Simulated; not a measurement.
# K4O6Pb4, PBE: a self-consistent calculation at fixed positions

Program: an electronic-structure code (development build), plane waves with its own PAW datasets. The cell is strained, with displaced atoms. It was generated, and needn't be a real material.

## Input

Lengths are in Å, energies in eV and positions fractional. Keys for the starting density, mixing and convergence are left out.

```yaml
crystal:
  lattice:
    - [-4.369867, 4.234802, 4.256324]
    - [4.305276, -4.284491, 4.241422]
    - [4.259507, 4.17413, -4.306014]
  atoms:
    - { symbol: K, position: [0.077021, 0.07217, 0.064949] }
    - { symbol: K, position: [0.523825, 0.984059, 0.456873] }
    - { symbol: K, position: [0.444673, 0.504113, 0.993531] }
    - { symbol: K, position: [0.975079, 0.456216, 0.510432] }
    - { symbol: O, position: [0.250118, 0.528926, 0.293284] }
    - { symbol: O, position: [0.738626, 0.946537, 0.224891] }
    - { symbol: O, position: [0.284253, 0.243662, 0.503247] }
    - { symbol: O, position: [0.223321, 0.753735, 0.944605] }
    - { symbol: O, position: [0.537632, 0.29294, 0.231198] }
    - { symbol: O, position: [0.943443, 0.199641, 0.736447] }
    - { symbol: Pb, position: [0.521701, 0.512101, 0.514816] }
    - { symbol: Pb, position: [0.499392, 0.984797, 0.979754] }
    - { symbol: Pb, position: [0.003773, 0.515859, 0.035098] }
    - { symbol: Pb, position: [6.9e-05, 0.991933, 0.490114] }
kpoints:
  mp_grid: { grid: [3, 3, 3], shift: [0.0, 0.0, 0.0] }
magnetization:
  spin_polarized: false
scf:
  occupations: { method: fermi_dirac }
  lower_state_search: "off"
hamiltonian:
  pseudopotentials: { kind: paw }
  xc: pbe
basis:
  ecutwfc: 420
```

## Result

- Free energy: -57183.1432 eV per cell, -4084.5102 eV per atom (its zero depends on the PAW datasets)
- Energy extrapolated to zero smearing: -57183.1431 eV per cell
- Valence electrons: 128
- k-points at the start of the run: 14
- Spin: not polarised

Electrons near each atom are the smooth valence density's integral over a sphere (radii in Å: K 1.40, O 0.95, Pb 1.40). The spheres may overlap, only waves up to 11 Å⁻¹ are summed, and the values aren't ionic charges.

| Atom | Electrons |
|---|---|
| K 1 | 7.89 |
| K 2 | 7.89 |
| K 3 | 7.87 |
| K 4 | 7.88 |
| O 5 | 5.66 |
| O 6 | 5.67 |
| O 7 | 5.63 |
| O 8 | 5.63 |
| O 9 | 5.58 |
| O 10 | 5.57 |
| Pb 11 | 12.13 |
| Pb 12 | 12.17 |
| Pb 13 | 12.04 |
| Pb 14 | 12.17 |

Long-wave Fourier components of the smooth valence density, as the integral over the cell of the density times exp(-iG·r), in electrons:

| h k l | d, Å | Re | Im |
|---|---|---|---|
| 1 -1 0 | 6.078 | 0.19 | 12.8 |
| 1 0 -1 | 6.078 | -0.86 | -12.6 |
| 0 1 -1 | 6.012 | 0.77 | 9.97 |
| 0 1 0 | 5.985 | -0.01 | -8.74 |
| 1 0 0 | 5.940 | -1.19 | -10.4 |
| 0 0 1 | 5.921 | -1.44 | -13.9 |
| 1 -1 -1 | 4.281 | -23.9 | 2.28 |
| 1 1 -1 | 4.248 | -24.4 | -3.29 |
| 1 -1 1 | 4.203 | -24.1 | -2.52 |
| 2 -1 -1 | 3.522 | 0.93 | 8.19 |
| 1 -2 0 | 3.500 | 4.67 | 13.9 |
| 2 0 -1 | 3.486 | 5.68 | -7.59 |
| 1 -2 1 | 3.484 | -2.38 | -12.8 |
| 1 1 -2 | 3.483 | -1.96 | -12.1 |

This state isn't known to be the ground state.
